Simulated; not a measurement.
# Ni4Sm2P4, r2SCAN: a self-consistent calculation at fixed positions

Program: an electronic-structure code (development build), plane waves with its own PAW datasets. The cell is strained, with displaced atoms. It was generated, and needn't be a real material.

## Input

Lengths are in Å, energies in eV and positions fractional. Keys for the starting density, mixing and convergence are left out.

```yaml
crystal:
  lattice:
    - [-2.020918, 5.96265, 4.727114]
    - [3.922218, -0.009675, -0.037758]
    - [2.001569, 1.965397, -4.70748]
  atoms:
    - { symbol: Ni, position: [0.384896, 0.234809, 0.902167] }
    - { symbol: Ni, position: [0.863378, 0.252837, 0.344082] }
    - { symbol: Ni, position: [0.099425, 0.72532, 0.654111] }
    - { symbol: Ni, position: [0.628682, 0.681633, 0.135704] }
    - { symbol: Sm, position: [0.997332, 0.017567, 0.005917] }
    - { symbol: Sm, position: [0.492656, 0.978293, 0.494873] }
    - { symbol: P, position: [0.178621, 0.3369, 0.468711] }
    - { symbol: P, position: [0.688349, 0.418771, 0.932361] }
    - { symbol: P, position: [0.30888, 0.643311, 0.048957] }
    - { symbol: P, position: [0.838927, 0.648838, 0.52628] }
kpoints:
  mp_grid: { grid: [3, 5, 4], shift: [0.0, 0.0, 0.0] }
magnetization:
  spin_polarized: false
scf:
  occupations: { method: fermi_dirac }
  lower_state_search: standard
hamiltonian:
  pseudopotentials: { kind: paw }
  xc: r2scan
basis:
  ecutwfc: 500
```

## Result

- Free energy: -42933.0302 eV per cell, -4293.3030 eV per atom (its zero depends on the PAW datasets)
- Energy extrapolated to zero smearing: -42932.8456 eV per cell
- Valence electrons: 124
- k-points at the start of the run: 31
- Spin: not polarised

Electrons near each atom are the smooth valence density's integral over a sphere (radii in Å: Ni 1.38, Sm 1.40, P 1.39). The spheres may overlap, only waves up to 11 Å⁻¹ are summed, and the values aren't ionic charges.

| Atom | Electrons |
|---|---|
| Ni 1 | 18.25 |
| Ni 2 | 18.40 |
| Ni 3 | 18.58 |
| Ni 4 | 18.36 |
| Sm 5 | 13.80 |
| Sm 6 | 13.78 |
| P 7 | 4.83 |
| P 8 | 5.27 |
| P 9 | 5.04 |
| P 10 | 5.62 |

Long-wave Fourier components of the smooth valence density, as the integral over the cell of the density times exp(-iG·r), in electrons:

| h k l | d, Å | Re | Im |
|---|---|---|---|
| 1 0 0 | 7.316 | 1.38 | 3.34 |
| 0 0 1 | 4.900 | 5.34 | -3.53 |
| 1 0 -1 | 4.693 | -40.7 | -4.90 |
| 2 0 0 | 3.658 | 17.9 | 2.04 |
| 1 0 1 | 3.645 | 16.1 | 1.37 |
| 1 -1 -1 | 3.643 | 15.6 | -0.97 |
| 0 1 0 | 3.594 | 6.40 | -0.58 |
| 0 1 1 | 3.458 | -7.40 | -2.16 |
| 1 -1 0 | 3.449 | 1.51 | -6.48 |
| 2 0 -1 | 3.400 | -5.60 | -5.18 |
| 2 -1 -1 | 3.095 | -7.16 | 11.3 |
| 1 1 0 | 3.041 | 0.96 | -3.27 |
| 2 -1 0 | 2.795 | -28.8 | 5.59 |
| 1 1 1 | 2.781 | -29.7 | -7.37 |

This state isn't known to be the ground state. Spin polarisation was switched off, and a magnetic state may lie much lower.
